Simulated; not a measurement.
# Tl3Y3Mg3, a composed functional: a self-consistent calculation at fixed positions

Program: an electronic-structure code (development build), plane waves with its own PAW datasets. The cell matches entry 7222790 of the Crystallography Open Database, at 1.029 times its volume per atom.

## Input

Lengths are in Å, energies in eV and positions fractional. Keys for the starting density, mixing and convergence are left out.

```yaml
crystal:
  lattice:
    - [3.788834, 6.562452, 0.0]
    - [-3.788834, 6.562452, 0.0]
    - [0.0, 0.0, 4.643025]
  atoms:
    - { symbol: Tl, position: [0.3333, 0.3334, 0.5] }
    - { symbol: Tl, position: [0.6667, 0.6666, 0.5] }
    - { symbol: "Y", position: [0.5712, 0.4288, 0.0] }
    - { symbol: "Y", position: [0.4288, 0.0, 0.0] }
    - { symbol: "Y", position: [0.0, 0.5712, 0.0] }
    - { symbol: Tl, position: [0.0, 0.0, 0.0] }
    - { symbol: Mg, position: [0.2442, 0.7558, 0.5] }
    - { symbol: Mg, position: [0.7558, 0.0, 0.5] }
    - { symbol: Mg, position: [0.0, 0.2442, 0.5] }
kpoints:
  mp_grid: { grid: [2, 2, 2], shift: [0, 0, 0] }
magnetization:
  spin_polarized: false
scf:
  occupations: { method: fermi_dirac }
hamiltonian:
  pseudopotentials: { kind: paw }
  xc:
    exchange: pbe
    correlation: pbe
    exx: { coeff: 0.155, omega: 0.287 }
basis:
  ecutwfc: 420
```

## Result

The hybrid ran on the mesh above. Its free energy and density were then corrected to a 3×3×4 mesh, by adding the change that a PBE run showed between the two meshes.

- Free energy: -51664.9322 eV per cell, -5740.5480 eV per atom (its zero depends on the PAW datasets)
- Valence electrons: 102
- k-points at the start of the run: 6
- Spin: not polarised

Electrons near each atom are the smooth valence density's integral over a sphere (radii in Å: Tl 1.40, Y 1.40, Mg 1.40). The spheres may overlap, only waves up to 11 Å⁻¹ are summed, and the values aren't ionic charges.

| Atom | Electrons |
|---|---|
| Tl 1 | 11.52 |
| Tl 2 | 11.52 |
| Y 3 | 8.75 |
| Y 4 | 8.75 |
| Y 5 | 8.75 |
| Tl 6 | 11.47 |
| Mg 7 | 8.95 |
| Mg 8 | 8.95 |
| Mg 9 | 8.95 |

Long-wave Fourier components of the smooth valence density, as its integral over the cell times exp(-iG·r), in electrons:

| h k l | d, Å | Re | Im |
|---|---|---|---|
| 0 1 0 | 6.562 | 2.38 | 0.00 |
| 1 0 0 | 6.562 | 2.39 | 0.00 |
| 1 1 0 | 6.562 | 2.39 | 0.00 |
| 0 0 1 | 4.643 | -12.0 | 0.00 |
| 0 1 1 | 3.790 | 3.63 | 0.00 |
| 0 1 -1 | 3.790 | 3.63 | 0.00 |
| 1 0 1 | 3.790 | 3.62 | 0.00 |
| 1 0 -1 | 3.790 | 3.62 | 0.00 |
| 1 1 1 | 3.790 | 3.62 | 0.00 |
| 1 1 -1 | 3.790 | 3.62 | 0.00 |
| 1 -1 0 | 3.789 | 11.0 | 4.27 |
| 1 2 0 | 3.789 | 11.0 | 4.27 |
| 2 1 0 | 3.789 | 11.0 | -4.27 |
| 0 2 0 | 3.281 | 5.42 | 0.00 |

This state isn't known to be the ground state.
